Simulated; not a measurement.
# Cl6CoReSr2, r2SCAN +U: a self-consistent calculation at fixed positions

Program: an electronic-structure code (development build), plane waves with its own PAW datasets. The cell is a known structure type with other elements put in, then strained and with its atoms displaced. It was generated, and needn't be a real material.

## Input

Lengths are in Å, energies in eV and positions fractional. Keys for the starting density, mixing and convergence are left out.

```yaml
crystal:
  lattice:
    - [0.041836, 6.676762, -0.063451]
    - [6.648652, 0.041836, 0.043358]
    - [3.314257, 3.404646, -4.754158]
  atoms:
    - { symbol: Cl, position: [0.195042, 0.258554, 0.029293] }
    - { symbol: Cl, position: [0.28735, 0.842916, 0.979139] }
    - { symbol: Cl, position: [0.768908, 0.724772, 0.017215] }
    - { symbol: Cl, position: [0.696159, 0.202099, 0.013547] }
    - { symbol: Co, position: [0.979813, 0.003696, 0.00602] }
    - { symbol: Re, position: [0.547836, 0.497754, 0.986879] }
    - { symbol: Sr, position: [0.743591, 0.266852, 0.448634] }
    - { symbol: Sr, position: [0.239516, 0.758343, 0.49989] }
    - { symbol: Cl, position: [0.270217, 0.258216, 0.502911] }
    - { symbol: Cl, position: [0.733664, 0.738546, 0.526773] }
kpoints:
  mp_grid: { grid: [4, 4, 4], shift: [0.5, 0.5, 0.0] }
magnetization:
  spin_polarized: false
scf:
  occupations: { method: fermi_dirac, width: 0.0114 }
hamiltonian:
  pseudopotentials: { kind: paw }
  xc: r2scan
  hubbard:
    projectors: all-electron-ortho-atomic
    sites:
      - { species: Co, l: d, u_eff: 1.09 }
      - { species: Re, l: d, u_eff: 1.85 }
basis:
  ecutwfc: 500
```

## Result

- Free energy: -29631.5847 eV per cell, -2963.1585 eV per atom (its zero depends on the PAW datasets)
- Energy extrapolated to zero smearing: -29631.5834 eV per cell
- Valence electrons: 94
- k-points at the start of the run: 32
- Spin: not polarised

Electrons near each atom are the smooth valence density's integral over a sphere (radii in Å: Cl 1.28, Co 1.39, Re 1.40, Sr 1.40). The spheres may overlap, only waves up to 11 Å⁻¹ are summed, and the values aren't ionic charges.

| Atom | Electrons |
|---|---|
| Cl 1 | 6.33 |
| Cl 2 | 6.33 |
| Cl 3 | 6.49 |
| Cl 4 | 6.57 |
| Co 5 | 16.83 |
| Re 6 | 14.19 |
| Sr 7 | 7.95 |
| Sr 8 | 7.90 |
| Cl 9 | 6.37 |
| Cl 10 | 6.49 |

Eigenvalues of the Hubbard occupation matrices (for one spin):

- Co 5 3d: 0.40 0.73 0.96 0.97 0.97
- Re 6 5d: 0.26 0.30 0.87 0.91 0.93

Long-wave Fourier components of the smooth valence density, as its integral over the cell times exp(-iG·r), in electrons:

| h k l | d, Å | Re | Im |
|---|---|---|---|
| 1 0 1 | 5.509 | 6.00 | 4.25 |
| 0 1 0 | 5.478 | 5.51 | -1.28 |
| 1 0 0 | 5.411 | 1.66 | 5.79 |
| 0 1 1 | 5.411 | 2.97 | -2.55 |
| 0 0 1 | 4.743 | 23.9 | -2.15 |
| 1 1 1 | 4.741 | 21.6 | -5.09 |
| 1 -1 0 | 4.681 | 22.7 | -4.85 |
| 1 -1 1 | 3.370 | 24.1 | 0.89 |
| 1 1 2 | 3.360 | 23.0 | 4.48 |
| 1 1 0 | 3.346 | 22.4 | -3.40 |
| 2 0 1 | 3.338 | 24.2 | -1.51 |
| 0 2 1 | 3.324 | 27.4 | 1.18 |
| 1 -1 -1 | 3.294 | 22.8 | -1.79 |
| 1 0 2 | 2.879 | 2.69 | 0.47 |

This state isn't known to be the ground state.
